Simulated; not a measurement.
# Sn4Ga2Nb10, LDA: a self-consistent calculation at fixed positions

Program: an electronic-structure code (development build), plane waves with its own PAW datasets. The cell is a slab in vacuum. It was generated, and needn't be a real material.

## Input

Lengths are in Å, energies in eV and positions fractional. Keys for the starting density, mixing and convergence are left out.

```yaml
crystal:
  lattice:
    - [8.324788, 0.0, 0.0]
    - [1.929289, -5.180018, 0.0]
    - [0.0, 0.0, 23.74721383]
  atoms:
    - { symbol: Sn, position: [0.482226, 0.668427, 0.35793673] }
    - { symbol: Sn, position: [0.210356, 0.723555, 0.5774488] }
    - { symbol: Sn, position: [0.534629, 0.107943, 0.47237886] }
    - { symbol: Sn, position: [0.819911, 0.424118, 0.58445581] }
    - { symbol: Ga, position: [0.001734, 0.138344, 0.41713225] }
    - { symbol: Ga, position: [0.987466, 0.609223, 0.41743662] }
    - { symbol: Nb, position: [0.485467, 0.384877, 0.57366682] }
    - { symbol: Nb, position: [0.487619, 0.830909, 0.57157796] }
    - { symbol: Nb, position: [0.831554, 0.948284, 0.50576542] }
    - { symbol: Nb, position: [0.698306, 0.996586, 0.37686603] }
    - { symbol: Nb, position: [0.155393, 0.284497, 0.64206327] }
    - { symbol: Nb, position: [0.307103, 0.704354, 0.45918512] }
    - { symbol: Nb, position: [0.26512, 0.257114, 0.38330171] }
    - { symbol: Nb, position: [0.807119, 0.960654, 0.63647234] }
    - { symbol: Nb, position: [0.713418, 0.494227, 0.4730135] }
    - { symbol: Nb, position: [0.170156, 0.274558, 0.50432632] }
  symmetry: { detect: false, time_reversal: true }
kpoints:
  mp_grid: { grid: [3, 4, 1], shift: [0.5, 0.0, 0.0] }
magnetization:
  spin_polarized: true
scf:
  occupations: { method: fermi_dirac }
  lower_state_search: "off"
hamiltonian:
  pseudopotentials: { kind: paw }
  xc: lda
efield:
  axis: 3
  dipole_correction: true
basis:
  ecutwfc: 420
```

## Result

- Free energy: -75340.6725 eV per cell, -4708.7920 eV per atom (its zero depends on the PAW datasets)
- Energy extrapolated to zero smearing: -75340.3092 eV per cell
- Valence electrons: 212
- k-points at the start of the run: 7
- Spin: collinear

Electrons near each atom are the smooth valence density's integral over a sphere (radii in Å: Sn 1.40, Ga 1.40, Nb 1.40). The spheres may overlap, only waves up to 11 Å⁻¹ are summed, and the values aren't ionic charges. The spin moments are the program's own, from other spheres that don't overlap.

| Atom | Electrons | Spin moment, μB |
|---|---|---|
| Sn 1 | 12.26 | 0.00 |
| Sn 2 | 12.62 | 0.00 |
| Sn 3 | 12.76 | 0.00 |
| Sn 4 | 12.45 | -0.01 |
| Ga 5 | 12.20 | 0.00 |
| Ga 6 | 12.28 | 0.00 |
| Nb 7 | 11.61 | 0.00 |
| Nb 8 | 11.46 | -0.01 |
| Nb 9 | 11.28 | 0.03 |
| Nb 10 | 11.11 | -0.03 |
| Nb 11 | 10.98 | 1.01 |
| Nb 12 | 11.15 | 0.00 |
| Nb 13 | 11.18 | 0.04 |
| Nb 14 | 11.01 | -0.28 |
| Nb 15 | 11.20 | 0.00 |
| Nb 16 | 11.11 | -0.06 |

Long-wave Fourier components of the smooth valence density, as its integral over the cell times exp(-iG·r), in electrons:

| h k l | d, Å | Re | Im |
|---|---|---|---|
| 0 0 1 | 23.747 | -178 | -3.68 |
| 0 0 2 | 11.874 | 96.4 | 5.98 |
| 0 0 3 | 7.916 | -12.7 | -6.08 |
| 1 0 0 | 7.801 | -5.25 | 0.45 |
| 1 0 1 | 7.412 | 3.25 | 6.26 |
| 1 0 -1 | 7.412 | 5.51 | -7.73 |
| 1 0 2 | 6.520 | -1.37 | -1.46 |
| 1 0 -2 | 6.520 | -4.55 | 4.29 |
| 0 0 4 | 5.937 | -35.2 | 4.39 |
| 1 0 3 | 5.556 | 2.42 | -14.5 |
| 1 0 -3 | 5.556 | 4.11 | 10.0 |
| 1 1 0 | 5.240 | -5.46 | 1.90 |
| 0 1 0 | 5.180 | -0.67 | -5.14 |
| 1 1 1 | 5.117 | 1.15 | 1.14 |

This state isn't known to be the ground state.
